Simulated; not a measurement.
# Rb4Se6, r2SCAN: a self-consistent calculation at fixed positions

Program: an electronic-structure code (development build), plane waves with its own PAW datasets. The cell is a known structure type with other elements put in, at an estimated volume. It was generated, and needn't be a real material.

## Input

Lengths are in Å, energies in eV and positions fractional. Keys for the starting density, mixing and convergence are left out.

```yaml
crystal:
  lattice:
    - [3.96292, 5.639559, 0.0]
    - [3.96292, -5.639559, 0.0]
    - [0.0, 0.0, -8.18987]
  atoms:
    - { symbol: Rb, position: [0.5735, 0.4265, 0.3256] }
    - { symbol: Rb, position: [0.4265, 0.5735, 0.8256] }
    - { symbol: Rb, position: [0.0987, 0.9013, 0.0452] }
    - { symbol: Rb, position: [0.9013, 0.0987, 0.5452] }
    - { symbol: Se, position: [0.7895, 0.2105, 0.0] }
    - { symbol: Se, position: [0.2105, 0.7895, 0.5] }
    - { symbol: Se, position: [0.0644, 0.397, 0.1651] }
    - { symbol: Se, position: [0.9356, 0.603, 0.6651] }
    - { symbol: Se, position: [0.603, 0.9356, 0.1651] }
    - { symbol: Se, position: [0.397, 0.0644, 0.6651] }
kpoints:
  mp_grid: { grid: [3, 3, 3], shift: [0.5, 0.5, 0.0] }
magnetization:
  spin_polarized: false
scf:
  occupations: { method: fermi_dirac }
  lower_state_search: "off"
hamiltonian:
  pseudopotentials: { kind: paw }
  xc: r2scan
total_charge: 1
basis:
  ecutwfc: 500
```

## Result

- Free energy: -45994.6689 eV per cell, -4599.4669 eV per atom (its zero depends on the PAW datasets)
- Energy extrapolated to zero smearing: -45994.5634 eV per cell
- Valence electrons: 131
- k-points at the start of the run: 8
- Spin: not polarised

Electrons near each atom are the smooth valence density's integral over a sphere (radii in Å: Rb 1.40, Se 1.40). The spheres may overlap, only waves up to 11 Å⁻¹ are summed, and the values aren't ionic charges.

| Atom | Electrons |
|---|---|
| Rb 1 | 7.45 |
| Rb 2 | 7.45 |
| Rb 3 | 7.43 |
| Rb 4 | 7.43 |
| Se 5 | 14.97 |
| Se 6 | 14.97 |
| Se 7 | 14.97 |
| Se 8 | 14.97 |
| Se 9 | 14.97 |
| Se 10 | 14.97 |

Long-wave Fourier components of the smooth valence density, as its integral over the cell times exp(-iG·r), in electrons:

| h k l | d, Å | Re | Im |
|---|---|---|---|
| 1 0 0 | 6.485 | 9.62 | 0.00 |
| 0 1 0 | 6.485 | 9.62 | 0.00 |
| 1 -1 0 | 5.640 | -40.3 | 0.00 |
| 1 0 1 | 5.084 | 8.07 | 19.4 |
| 1 0 -1 | 5.084 | -8.07 | 19.4 |
| 0 1 1 | 5.084 | -8.07 | -19.4 |
| 0 1 -1 | 5.084 | 8.07 | -19.4 |
| 1 -1 1 | 4.645 | 28.2 | 29.8 |
| 1 -1 -1 | 4.645 | -28.2 | 29.8 |
| 0 0 2 | 4.095 | 3.64 | -41.9 |
| 1 1 0 | 3.963 | -2.14 | 0.00 |
| 1 0 2 | 3.462 | 16.1 | -13.8 |
| 1 0 -2 | 3.462 | 16.1 | 13.8 |
| 0 1 2 | 3.462 | 16.1 | -13.8 |

This state isn't known to be the ground state.
